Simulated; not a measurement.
# Ru4Ca2, r2SCAN: a self-consistent calculation at fixed positions

Program: an electronic-structure code (development build), plane waves with its own PAW datasets. The cell is a known structure type with other elements put in, then strained and with its atoms displaced. It was generated, and needn't be a real material.

## Input

Lengths are in Å, energies in eV and positions fractional. Keys for the starting density, mixing and convergence are left out.

```yaml
crystal:
  lattice:
    - [0.021875, 3.838473, 3.864122]
    - [3.825013, 0.002287, 3.88371]
    - [3.781967, 3.815015, 0.045333]
  atoms:
    - { symbol: Ru, position: [0.687717, 0.6156, 0.617739] }
    - { symbol: Ru, position: [0.104963, 0.626292, 0.629519] }
    - { symbol: Ru, position: [0.619184, 0.663314, 0.104854] }
    - { symbol: Ru, position: [0.61418, 0.142405, 0.605971] }
    - { symbol: Ca, position: [0.007092, 0.040945, 0.920729] }
    - { symbol: Ca, position: [0.265793, 0.200691, 0.303555] }
kpoints:
  mp_grid: { grid: [4, 4, 4], shift: [0.0, 0.5, 0.5] }
magnetization:
  spin_polarized: false
scf:
  occupations: { method: fermi_dirac, width: 0.0153 }
  lower_state_search: "off"
hamiltonian:
  pseudopotentials: { kind: paw }
  xc: r2scan
basis:
  ecutwfc: 500
```

## Result

- Free energy: -27203.9859 eV per cell, -4533.9977 eV per atom (its zero depends on the PAW datasets)
- Energy extrapolated to zero smearing: -27203.9821 eV per cell
- Valence electrons: 84
- k-points at the start of the run: 32
- Spin: not polarised

Electrons near each atom are the smooth valence density's integral over a sphere (radii in Å: Ru 1.40, Ca 1.40). The spheres may overlap, only waves up to 11 Å⁻¹ are summed, and the values aren't ionic charges.

| Atom | Electrons |
|---|---|
| Ru 1 | 15.28 |
| Ru 2 | 15.27 |
| Ru 3 | 15.12 |
| Ru 4 | 15.13 |
| Ca 5 | 8.65 |
| Ca 6 | 8.63 |

Long-wave Fourier components of the smooth valence density, as its integral over the cell times exp(-iG·r), in electrons:

| h k l | d, Å | Re | Im |
|---|---|---|---|
| 1 1 1 | 4.441 | -6.56 | -12.6 |
| 0 1 0 | 4.438 | -7.46 | 9.33 |
| 1 0 0 | 4.407 | -6.87 | 13.0 |
| 0 0 1 | 4.371 | -13.7 | 14.1 |
| 1 1 0 | 3.851 | -7.27 | -2.63 |
| 1 0 1 | 3.825 | -4.89 | 6.47 |
| 0 1 1 | 3.792 | 1.81 | 1.80 |
| 1 2 1 | 2.725 | 9.79 | 0.97 |
| 2 1 1 | 2.723 | 12.0 | 4.21 |
| 0 1 -1 | 2.705 | 8.40 | 4.98 |
| 1 -1 0 | 2.701 | 8.55 | -5.13 |
| 1 1 2 | 2.686 | 8.47 | 4.91 |
| 1 0 -1 | 2.679 | 8.53 | -6.07 |
| 2 2 1 | 2.332 | 13.7 | -14.6 |

This state isn't known to be the ground state.
